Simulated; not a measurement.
# Pd2F4, r2SCAN: a self-consistent calculation at fixed positions

Program: an electronic-structure code (development build), plane waves with its own PAW datasets. The cell matches entry 9009078 of the Crystallography Open Database, at 1.046 times its volume per atom.

## Input

Lengths are in Å, energies in eV and positions fractional. Keys for the starting density, mixing and convergence are left out.

```yaml
crystal:
  lattice:
    - [5.0056484, 0.0, 0.0]
    - [0.0, 5.0056484, 0.0]
    - [0.0, 0.0, 3.41797164]
  atoms:
    - { symbol: Pd, position: [0.0, 0.0, 0.0] }
    - { symbol: Pd, position: [0.5, 0.5, 0.5] }
    - { symbol: F, position: [0.302, 0.302, 0.0] }
    - { symbol: F, position: [0.198, 0.802, 0.5] }
    - { symbol: F, position: [0.698, 0.698, 0.0] }
    - { symbol: F, position: [0.802, 0.198, 0.5] }
kpoints:
  mp_grid: { grid: [4, 4, 5], shift: [0.5, 0.5, 0.0] }
magnetization:
  spin_polarized: false
scf:
  occupations: { method: fermi_dirac }
  lower_state_search: "off"
hamiltonian:
  pseudopotentials: { kind: paw }
  xc: r2scan
basis:
  ecutwfc: 500
```

## Result

- Free energy: -17206.2760 eV per cell, -2867.7127 eV per atom (its zero depends on the PAW datasets)
- Energy extrapolated to zero smearing: -17206.1984 eV per cell
- Valence electrons: 64
- k-points at the start of the run: 9
- Spin: not polarised

Electrons near each atom are the smooth valence density's integral over a sphere (radii in Å: Pd 1.40, F 0.96). The spheres may overlap, only waves up to 11 Å⁻¹ are summed, and the values aren't ionic charges.

| Atom | Electrons |
|---|---|
| Pd 1 | 16.95 |
| Pd 2 | 16.95 |
| F 3 | 6.67 |
| F 4 | 6.67 |
| F 5 | 6.67 |
| F 6 | 6.67 |

Long-wave Fourier components of the smooth valence density, as its integral over the cell times exp(-iG·r), in electrons:

| h k l | d, Å | Re | Im |
|---|---|---|---|
| 1 1 0 | 3.539 | 28.0 | 0.00 |
| 1 -1 0 | 3.539 | 28.0 | 0.00 |
| 0 1 1 | 2.823 | 15.3 | 0.00 |
| 0 1 -1 | 2.823 | 15.3 | 0.00 |
| 1 0 1 | 2.823 | 15.3 | 0.00 |
| 1 0 -1 | 2.823 | 15.3 | 0.00 |
| 0 2 0 | 2.503 | 4.34 | 0.00 |
| 2 0 0 | 2.503 | 4.34 | 0.00 |
| 1 1 1 | 2.459 | -17.2 | 0.00 |
| 1 1 -1 | 2.459 | -17.2 | 0.00 |
| 1 -1 1 | 2.459 | 17.2 | 0.00 |
| 1 -1 -1 | 2.459 | 17.2 | 0.00 |
| 1 2 0 | 2.239 | 10.3 | 0.00 |
| 1 -2 0 | 2.239 | -10.3 | 0.00 |

This state isn't known to be the ground state.
